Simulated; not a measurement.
# Zr4P4, HSE06: a self-consistent calculation at fixed positions

Program: an electronic-structure code (development build), plane waves with its own PAW datasets. The cell is strained, with displaced atoms. It was generated, and needn't be a real material.

## Input

Lengths are in Å, energies in eV and positions fractional. Keys for the starting density, mixing and convergence are left out.

```yaml
crystal:
  lattice:
    - [-2.654514, 2.625274, 5.290122]
    - [2.679901, -2.682628, 5.331493]
    - [2.652096, 2.638839, -0.007992]
  atoms:
    - { symbol: Zr, position: [0.004647, 0.988342, 0.001139] }
    - { symbol: Zr, position: [0.009108, 0.503159, 0.489659] }
    - { symbol: Zr, position: [0.490005, 0.002618, 0.496303] }
    - { symbol: Zr, position: [0.492636, 0.479814, 0.022927] }
    - { symbol: P, position: [0.235808, 0.235193, 0.991225] }
    - { symbol: P, position: [0.257864, 0.746077, 0.493664] }
    - { symbol: P, position: [0.741947, 0.255379, 0.499029] }
    - { symbol: P, position: [0.727017, 0.747815, 0.986056] }
kpoints:
  mp_grid: { grid: [2, 2, 3], shift: [0, 0, 0] }
magnetization:
  spin_polarized: false
scf:
  occupations: { method: gaussian, width: 0.0463 }
hamiltonian:
  pseudopotentials: { kind: paw }
  xc: hse06
basis:
  ecutwfc: 420
```

## Result

The hybrid ran on the mesh above. Its free energy and density were then corrected to a 3×3×5 mesh, by adding the change that a PBE run showed between the two meshes.

- Free energy: -19780.5631 eV per cell, -2472.5704 eV per atom (its zero depends on the PAW datasets)
- Valence electrons: 68
- k-points at the start of the run: 8
- Spin: not polarised

Electrons near each atom are the smooth valence density's integral over a sphere (radii in Å: Zr 1.40, P 1.39). The spheres may overlap, only waves up to 11 Å⁻¹ are summed, and the values aren't ionic charges.

| Atom | Electrons |
|---|---|
| Zr 1 | 10.00 |
| Zr 2 | 9.97 |
| Zr 3 | 10.06 |
| Zr 4 | 10.06 |
| P 5 | 4.94 |
| P 6 | 4.91 |
| P 7 | 4.84 |
| P 8 | 4.80 |

Long-wave Fourier components of the smooth valence density, as its integral over the cell times exp(-iG·r), in electrons:

| h k l | d, Å | Re | Im |
|---|---|---|---|
| 0 1 0 | 6.172 | 0.14 | -0.48 |
| 1 0 0 | 6.108 | -0.62 | -1.96 |
| 1 1 0 | 5.311 | 0.00 | 1.02 |
| 1 -1 0 | 3.762 | -0.04 | -1.37 |
| 0 0 1 | 3.741 | -0.05 | -1.53 |
| 1 2 0 | 3.217 | -0.07 | -2.04 |
| 0 1 1 | 3.202 | 0.25 | 0.80 |
| 1 0 -1 | 3.200 | 0.41 | -0.33 |
| 0 1 -1 | 3.197 | 0.47 | -1.51 |
| 2 1 0 | 3.190 | -0.05 | 0.27 |
| 1 0 1 | 3.181 | -0.03 | 0.86 |
| 0 2 0 | 3.086 | 16.2 | 1.60 |
| 1 1 -1 | 3.065 | 16.0 | 1.21 |
| 2 0 0 | 3.054 | 16.3 | -0.67 |

This state isn't known to be the ground state.
